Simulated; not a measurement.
# Ni2O6Na2, PBE: a self-consistent calculation at fixed positions

Program: an electronic-structure code (development build), plane waves with its own PAW datasets. The cell is disordered. It was generated, and needn't be a real material.

## Input

Lengths are in Å, energies in eV and positions fractional. Keys for the starting density, mixing and convergence are left out.

```yaml
crystal:
  lattice:
    - [4.79319, 0.086375, 0.848032]
    - [0.273725, 5.15152, -0.155416]
    - [0.882352, 0.279431, 4.841867]
  atoms:
    - { symbol: Ni, position: [0.013638, 0.404721, 0.560632] }
    - { symbol: Ni, position: [0.842812, 0.256922, 0.091717] }
    - { symbol: O, position: [0.610697, 0.986616, 0.410026] }
    - { symbol: O, position: [0.201387, 0.700322, 0.739734] }
    - { symbol: O, position: [0.979841, 0.896682, 0.233615] }
    - { symbol: O, position: [0.460034, 0.462861, 0.350395] }
    - { symbol: O, position: [0.144828, 0.590382, 0.149117] }
    - { symbol: O, position: [0.616874, 0.664397, 0.523803] }
    - { symbol: Na, position: [0.438175, 0.279001, 0.808375] }
    - { symbol: Na, position: [0.679937, 0.76299, 0.970525] }
kpoints:
  mp_grid: { grid: [4, 4, 4], shift: [0.0, 0.0, 0.5] }
magnetization:
  spin_polarized: false
scf:
  occupations: { method: fermi_dirac }
  lower_state_search: "off"
hamiltonian:
  pseudopotentials: { kind: paw }
  xc: pbe
basis:
  ecutwfc: 420
```

## Result

- Free energy: -18037.1217 eV per cell, -1803.7122 eV per atom (its zero depends on the PAW datasets)
- Energy extrapolated to zero smearing: -18036.9691 eV per cell
- Valence electrons: 90
- k-points at the start of the run: 32
- Spin: not polarised

Electrons near each atom are the smooth valence density's integral over a sphere (radii in Å: Ni 1.38, O 0.95, Na 1.40). The spheres may overlap, only waves up to 11 Å⁻¹ are summed, and the values aren't ionic charges.

| Atom | Electrons |
|---|---|
| Ni 1 | 17.33 |
| Ni 2 | 17.42 |
| O 3 | 5.41 |
| O 4 | 5.34 |
| O 5 | 5.39 |
| O 6 | 5.45 |
| O 7 | 5.38 |
| O 8 | 5.37 |
| Na 9 | 8.47 |
| Na 10 | 8.43 |

Long-wave Fourier components of the smooth valence density, as its integral over the cell times exp(-iG·r), in electrons:

| h k l | d, Å | Re | Im |
|---|---|---|---|
| 0 1 0 | 5.150 | -19.4 | -9.96 |
| 0 0 1 | 4.620 | -0.48 | -4.55 |
| 1 0 0 | 4.556 | 11.0 | 12.8 |
| 1 0 1 | 4.014 | 10.6 | 3.97 |
| 1 1 0 | 3.510 | -2.59 | -0.09 |
| 0 1 1 | 3.465 | 9.18 | -8.60 |
| 0 1 -1 | 3.414 | 10.2 | 4.08 |
| 1 -1 0 | 3.322 | -12.7 | 17.7 |
| 1 1 1 | 3.265 | 15.7 | -10.6 |
| 1 -1 1 | 3.075 | 7.03 | -3.14 |
| 1 0 -1 | 2.795 | -10.6 | 14.6 |
| 0 2 0 | 2.575 | -14.7 | 13.0 |
| 1 1 -1 | 2.483 | 13.9 | 14.6 |
| 1 -1 -1 | 2.431 | -3.64 | -4.30 |

This state isn't known to be the ground state.
